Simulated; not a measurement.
# CoC7, PBEsol with spin-orbit coupling: a self-consistent calculation at fixed positions

Program: an electronic-structure code (development build), plane waves with its own PAW datasets. The cell is a known structure type with other elements put in, then strained and with its atoms displaced. It was generated, and needn't be a real material.

## Input

Lengths are in Å, energies in eV and positions fractional. Keys for the starting density, mixing and convergence are left out.

```yaml
crystal:
  lattice:
    - [0.034362, 3.540768, -0.058729]
    - [2.561162, 0.026692, -0.053655]
    - [1.392511, 1.864288, -5.099485]
  atoms:
    - { symbol: Co, position: [0.034265, 0.516807, 0.993567], spin: 3, spin_axis: [0.24843, 0.33259, -0.90976] }
    - { symbol: C, position: [0.489223, 0.990426, 0.998171] }
    - { symbol: C, position: [0.834702, 0.777098, 0.359223] }
    - { symbol: C, position: [0.185195, 0.233605, 0.618582] }
    - { symbol: C, position: [0.441566, 0.647105, 0.761877] }
    - { symbol: C, position: [0.821902, 0.576733, 0.735652] }
    - { symbol: C, position: [0.558652, 0.397835, 0.22629] }
    - { symbol: C, position: [0.184381, 0.368391, 0.278357] }
kpoints:
  mp_grid: { grid: [5, 7, 4], shift: [0.0, 0.5, 0.5] }
magnetization:
  noncollinear: true
  spin_orbit: true
scf:
  occupations: { method: fermi_dirac }
hamiltonian:
  pseudopotentials: { kind: paw_fr }
  xc: pbesol
basis:
  ecutwfc: 420
```

## Result

- Free energy: -6795.7127 eV per cell, -849.4641 eV per atom (its zero depends on the PAW datasets)
- Energy extrapolated to zero smearing: -6795.6791 eV per cell
- Valence electrons: 45
- k-points at the start of the run: 140
- Spin: spinor wavefunctions, with every site's spin moment under 0.01 μB

Electrons near each atom are the smooth valence density's integral over a sphere (radii in Å: Co 1.39, C 1.06). The spheres may overlap, only waves up to 11 Å⁻¹ are summed, and the values aren't ionic charges.

| Atom | Electrons |
|---|---|
| Co 1 | 19.92 |
| C 2 | 4.02 |
| C 3 | 3.89 |
| C 4 | 3.92 |
| C 5 | 5.09 |
| C 6 | 4.73 |
| C 7 | 4.87 |
| C 8 | 4.93 |

Long-wave Fourier components of the smooth valence density, as its integral over the cell times exp(-iG·r), in electrons:

| h k l | d, Å | Re | Im |
|---|---|---|---|
| 0 0 1 | 5.038 | 13.7 | 0.40 |
| 1 0 1 | 3.373 | 8.79 | -2.15 |
| 1 0 0 | 3.306 | 10.1 | -3.17 |
| 0 0 2 | 2.519 | 5.80 | 1.02 |
| 0 1 1 | 2.504 | -12.1 | 1.00 |
| 1 0 2 | 2.476 | 9.28 | -1.58 |
| 0 1 0 | 2.458 | -14.4 | 1.14 |
| 1 0 -1 | 2.398 | 7.22 | -2.39 |
| 1 1 1 | 2.093 | -5.42 | 2.60 |
| 0 1 2 | 2.075 | -7.26 | 0.20 |
| 1 -1 0 | 2.055 | -7.01 | 1.07 |
| 0 1 -1 | 1.998 | -7.01 | 1.77 |
| 1 1 2 | 1.969 | -11.6 | 2.25 |
| 1 -1 -1 | 1.912 | -11.1 | 2.04 |

This state isn't known to be the ground state.
